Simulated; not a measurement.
# O8Rb4Li2Mo2, r2SCAN: a self-consistent calculation at fixed positions

Program: an electronic-structure code (development build), plane waves with its own PAW datasets. The cell is a known structure type with other elements put in, at an estimated volume. It was generated, and needn't be a real material.

## Input

Lengths are in Å, energies in eV and positions fractional. Keys for the starting density, mixing and convergence are left out.

```yaml
crystal:
  lattice:
    - [5.922611, 0.0, 0.0]
    - [2.961306, -5.8939, 0.0]
    - [0.0, 0.0, -7.991848]
  atoms:
    - { symbol: O, position: [0.1191, 0.2896, 0.7183] }
    - { symbol: O, position: [0.8809, 0.7104, 0.2183] }
    - { symbol: O, position: [0.5913, 0.2896, 0.7183] }
    - { symbol: O, position: [0.4087, 0.7104, 0.2183] }
    - { symbol: Rb, position: [0.395, 0.21, 0.0512] }
    - { symbol: Rb, position: [0.605, 0.79, 0.5512] }
    - { symbol: O, position: [0.366, 0.268, 0.4113] }
    - { symbol: O, position: [0.634, 0.732, 0.9113] }
    - { symbol: Li, position: [0.8011, 0.3978, 0.8284] }
    - { symbol: Li, position: [0.1989, 0.6022, 0.3284] }
    - { symbol: O, position: [0.165, 0.67, 0.5764] }
    - { symbol: O, position: [0.835, 0.33, 0.0764] }
    - { symbol: Rb, position: [0.9383, 0.1234, 0.4068] }
    - { symbol: Rb, position: [0.0617, 0.8766, 0.9068] }
    - { symbol: Mo, position: [0.3095, 0.381, 0.6106] }
    - { symbol: Mo, position: [0.6905, 0.619, 0.1106] }
kpoints:
  mp_grid: { grid: [4, 3, 3], shift: [0.0, 0.5, 0.0] }
magnetization:
  spin_polarized: false
scf:
  occupations: { method: fermi_dirac, width: 0.0579 }
  lower_state_search: "off"
hamiltonian:
  pseudopotentials: { kind: paw }
  xc: r2scan
basis:
  ecutwfc: 500
```

## Result

- Free energy: -28015.4187 eV per cell, -1750.9637 eV per atom (its zero depends on the PAW datasets)
- Energy extrapolated to zero smearing: -28015.3437 eV per cell
- Valence electrons: 118
- k-points at the start of the run: 14
- Spin: not polarised

Electrons near each atom are the smooth valence density's integral over a sphere (radii in Å: O 0.95, Rb 1.40, Li 1.40, Mo 1.40). The spheres may overlap, only waves up to 11 Å⁻¹ are summed, and the values aren't ionic charges.

| Atom | Electrons |
|---|---|
| O 1 | 5.84 |
| O 2 | 5.84 |
| O 3 | 5.84 |
| O 4 | 5.84 |
| Rb 5 | 7.48 |
| Rb 6 | 7.48 |
| O 7 | 5.83 |
| O 8 | 5.83 |
| Li 9 | 3.69 |
| Li 10 | 3.69 |
| O 11 | 5.84 |
| O 12 | 5.84 |
| Rb 13 | 7.48 |
| Rb 14 | 7.48 |
| Mo 15 | 15.14 |
| Mo 16 | 15.14 |

Long-wave Fourier components of the smooth valence density, as its integral over the cell times exp(-iG·r), in electrons:

| h k l | d, Å | Re | Im |
|---|---|---|---|
| 0 1 0 | 5.894 | -19.6 | 0.00 |
| 1 1 0 | 5.292 | -7.67 | 0.00 |
| 1 0 0 | 5.292 | -7.67 | 0.00 |
| 0 1 1 | 4.744 | 13.5 | 10.3 |
| 0 1 -1 | 4.744 | -13.5 | 10.3 |
| 1 1 1 | 4.412 | -9.93 | -21.1 |
| 1 1 -1 | 4.412 | 9.93 | -21.1 |
| 1 0 1 | 4.412 | 9.93 | 21.1 |
| 1 0 -1 | 4.412 | -9.93 | 21.1 |
| 0 0 2 | 3.996 | 5.53 | -18.8 |
| 0 1 2 | 3.307 | 5.28 | 18.8 |
| 0 1 -2 | 3.307 | 5.28 | -18.8 |
| 1 2 0 | 3.274 | 18.7 | 0.00 |
| 1 -1 0 | 3.274 | 18.7 | 0.00 |

This state isn't known to be the ground state.
